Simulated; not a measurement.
# YbPt, PBE: a self-consistent calculation at fixed positions

Program: an electronic-structure code (development build), plane waves with its own PAW datasets. The cell is a known structure type with other elements put in, at an estimated volume. It was generated, and needn't be a real material.

## Input

Lengths are in Å, energies in eV and positions fractional. Keys for the starting density, mixing and convergence are left out.

```yaml
crystal:
  lattice:
    - [0.0, 2.623541, 2.623541]
    - [2.623541, 0.0, 2.623541]
    - [2.623541, 2.623541, 0.0]
  atoms:
    - { symbol: Yb, position: [0.0, 0.0, 0.0] }
    - { symbol: Pt, position: [0.5, 0.5, 0.5] }
kpoints:
  mp_grid: { grid: [6, 6, 6], shift: [0.0, 0.0, 0.0] }
magnetization:
  spin_polarized: false
scf:
  occupations: { method: fermi_dirac }
  lower_state_search: "off"
hamiltonian:
  pseudopotentials: { kind: paw }
  xc: pbe
basis:
  ecutwfc: 420
```

## Result

- Free energy: -26318.6777 eV per cell, -13159.3389 eV per atom (its zero depends on the PAW datasets)
- Energy extrapolated to zero smearing: -26318.6255 eV per cell
- Valence electrons: 42
- k-points at the start of the run: 16
- Spin: not polarised

Electrons near each atom are the smooth valence density's integral over a sphere (radii in Å: Yb 1.40, Pt 1.40). The spheres may overlap, only waves up to 11 Å⁻¹ are summed, and the values aren't ionic charges.

| Atom | Electrons |
|---|---|
| Yb 1 | 22.62 |
| Pt 2 | 17.38 |

Long-wave Fourier components of the smooth valence density, as the integral over the cell of the density times exp(-iG·r), in electrons:

| h k l | d, Å | Re | Im |
|---|---|---|---|
| 0 0 1 | 3.029 | 5.53 | 0.00 |
| 0 1 0 | 3.029 | 5.53 | 0.00 |
| 1 0 0 | 3.029 | 5.53 | 0.00 |
| 1 1 1 | 3.029 | 5.53 | 0.00 |
| 0 1 1 | 2.623 | 24.5 | 0.00 |
| 1 0 1 | 2.623 | 24.5 | 0.00 |
| 1 1 0 | 2.623 | 24.5 | 0.00 |
| 0 1 -1 | 1.855 | 16.4 | 0.00 |
| 1 0 -1 | 1.855 | 16.4 | 0.00 |
| 1 1 2 | 1.855 | 16.4 | 0.00 |
| 1 2 1 | 1.855 | 16.4 | 0.00 |
| 1 -1 0 | 1.855 | 16.4 | 0.00 |
| 2 1 1 | 1.855 | 16.4 | 0.00 |
| 0 1 2 | 1.582 | 4.85 | 0.00 |

This state isn't known to be the ground state.
